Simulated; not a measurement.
# Hf8, r2SCAN: a self-consistent calculation at fixed positions

Program: an electronic-structure code (development build), plane waves with its own PAW datasets. The cell is strained, with displaced atoms. It was generated, and needn't be a real material.

## Input

Lengths are in Å, energies in eV and positions fractional. Keys for the starting density, mixing and convergence are left out.

```yaml
crystal:
  lattice:
    - [-1.861122, 1.745457, 5.394366]
    - [3.652655, -0.097979, 3.605707]
    - [-0.104637, 7.151154, -0.091321]
  atoms:
    - { symbol: Hf, position: [0.023658, 0.970361, 0.99259] }
    - { symbol: Hf, position: [0.978703, 0.041546, 0.494668] }
    - { symbol: Hf, position: [0.985336, 0.507341, 0.233723] }
    - { symbol: Hf, position: [0.491128, 0.263678, 0.40118] }
    - { symbol: Hf, position: [0.022308, 0.521035, 0.758174] }
    - { symbol: Hf, position: [0.467877, 0.779916, 0.15118] }
    - { symbol: Hf, position: [0.499385, 0.203606, 0.892489] }
    - { symbol: Hf, position: [0.50403, 0.74302, 0.636013] }
kpoints:
  mp_grid: { grid: [4, 4, 3], shift: [0.0, 0.0, 0.0] }
magnetization:
  spin_polarized: false
scf:
  occupations: { method: gaussian, width: 0.039 }
  lower_state_search: "off"
hamiltonian:
  pseudopotentials: { kind: paw }
  xc: r2scan
basis:
  ecutwfc: 500
```

## Result

- Free energy: -125862.1459 eV per cell, -15732.7682 eV per atom (its zero depends on the PAW datasets)
- Energy extrapolated to zero smearing: -125862.1393 eV per cell
- Valence electrons: 208
- k-points at the start of the run: 26
- Spin: not polarised

Electrons near each atom are the smooth valence density's integral over a sphere (radii in Å: Hf 1.40). The spheres may overlap, only waves up to 11 Å⁻¹ are summed, and the values aren't ionic charges.

| Atom | Electrons |
|---|---|
| Hf 1 | 23.99 |
| Hf 2 | 23.89 |
| Hf 3 | 23.90 |
| Hf 4 | 23.92 |
| Hf 5 | 23.94 |
| Hf 6 | 23.94 |
| Hf 7 | 23.93 |
| Hf 8 | 23.92 |

Long-wave Fourier components of the smooth valence density, as its integral over the cell times exp(-iG·r), in electrons:

| h k l | d, Å | Re | Im |
|---|---|---|---|
| 0 0 1 | 6.747 | 1.08 | 0.04 |
| 1 0 0 | 5.144 | -0.26 | -6.66 |
| 1 0 1 | 4.954 | 6.63 | -8.00 |
| 0 1 0 | 4.614 | 6.58 | 2.87 |
| 1 1 0 | 4.567 | -4.30 | 1.94 |
| 0 1 -1 | 4.168 | 6.95 | 7.70 |
| 1 1 1 | 4.008 | -16.3 | 0.61 |
| 1 1 -1 | 3.591 | -0.07 | 6.46 |
| 1 0 -1 | 3.563 | 4.64 | -7.35 |
| 0 1 1 | 3.529 | 4.90 | 9.50 |
| 1 0 2 | 3.378 | -2.68 | 2.44 |
| 0 0 2 | 3.373 | 1.86 | 0.84 |
| 0 1 -2 | 2.986 | 1.64 | -26.9 |
| 1 -1 1 | 2.973 | -14.3 | -11.8 |

This state isn't known to be the ground state.
